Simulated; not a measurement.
# TiSbNi, revPBE: a self-consistent calculation at fixed positions

Program: an electronic-structure code (development build), plane waves with its own PAW datasets. The cell is disordered. It was generated, and needn't be a real material.

## Input

Lengths are in Å, energies in eV and positions fractional. Keys for the starting density, mixing and convergence are left out.

```yaml
crystal:
  lattice:
    - [3.345371, -0.311208, 0.115055]
    - [0.028979, 4.021831, 0.324523]
    - [-0.327423, -1.27361, 3.870797]
  atoms:
    - { symbol: Ti, position: [0.815318, 0.901669, 0.048581] }
    - { symbol: Sb, position: [0.339542, 0.073004, 0.58872] }
    - { symbol: Ni, position: [0.911611, 0.506845, 0.459979] }
kpoints:
  mp_grid: { grid: [5, 5, 5], shift: [0.0, 0.5, 0.0] }
magnetization:
  spin_polarized: false
scf:
  occupations: { method: fermi_dirac }
  lower_state_search: "off"
hamiltonian:
  pseudopotentials: { kind: paw }
  xc: revpbe
basis:
  ecutwfc: 420
```

## Result

- Free energy: -14836.5488 eV per cell, -4945.5163 eV per atom (its zero depends on the PAW datasets)
- Energy extrapolated to zero smearing: -14836.5047 eV per cell
- Valence electrons: 45
- k-points at the start of the run: 63
- Spin: not polarised

Electrons near each atom are the smooth valence density's integral over a sphere (radii in Å: Ti 1.40, Sb 1.40, Ni 1.38). The spheres may overlap, only waves up to 11 Å⁻¹ are summed, and the values aren't ionic charges.

| Atom | Electrons |
|---|---|
| Ti 1 | 10.98 |
| Sb 2 | 13.43 |
| Ni 3 | 17.78 |

Long-wave Fourier components of the smooth valence density, as its integral over the cell times exp(-iG·r), in electrons:

| h k l | d, Å | Re | Im |
|---|---|---|---|
| 0 0 1 | 3.971 | -15.5 | -0.76 |
| 0 1 0 | 3.906 | 1.59 | 0.94 |
| 1 0 0 | 3.348 | 10.2 | 6.58 |
| 0 1 -1 | 3.188 | 8.76 | 1.05 |
| 1 -1 0 | 2.662 | -5.80 | -11.8 |
| 1 0 -1 | 2.610 | -11.4 | 10.4 |
| 1 0 1 | 2.512 | 2.29 | -0.99 |
| 0 1 1 | 2.503 | 14.0 | 10.8 |
| 1 1 0 | 2.437 | -18.1 | -3.79 |
| 1 -1 1 | 2.358 | 17.8 | 15.8 |
| 1 1 -1 | 2.263 | 11.4 | 13.9 |
| 1 -1 -1 | 2.088 | 10.8 | 13.0 |
| 0 0 2 | 1.985 | 15.5 | -2.86 |
| 0 1 -2 | 1.969 | -2.79 | 13.2 |

This state isn't known to be the ground state.
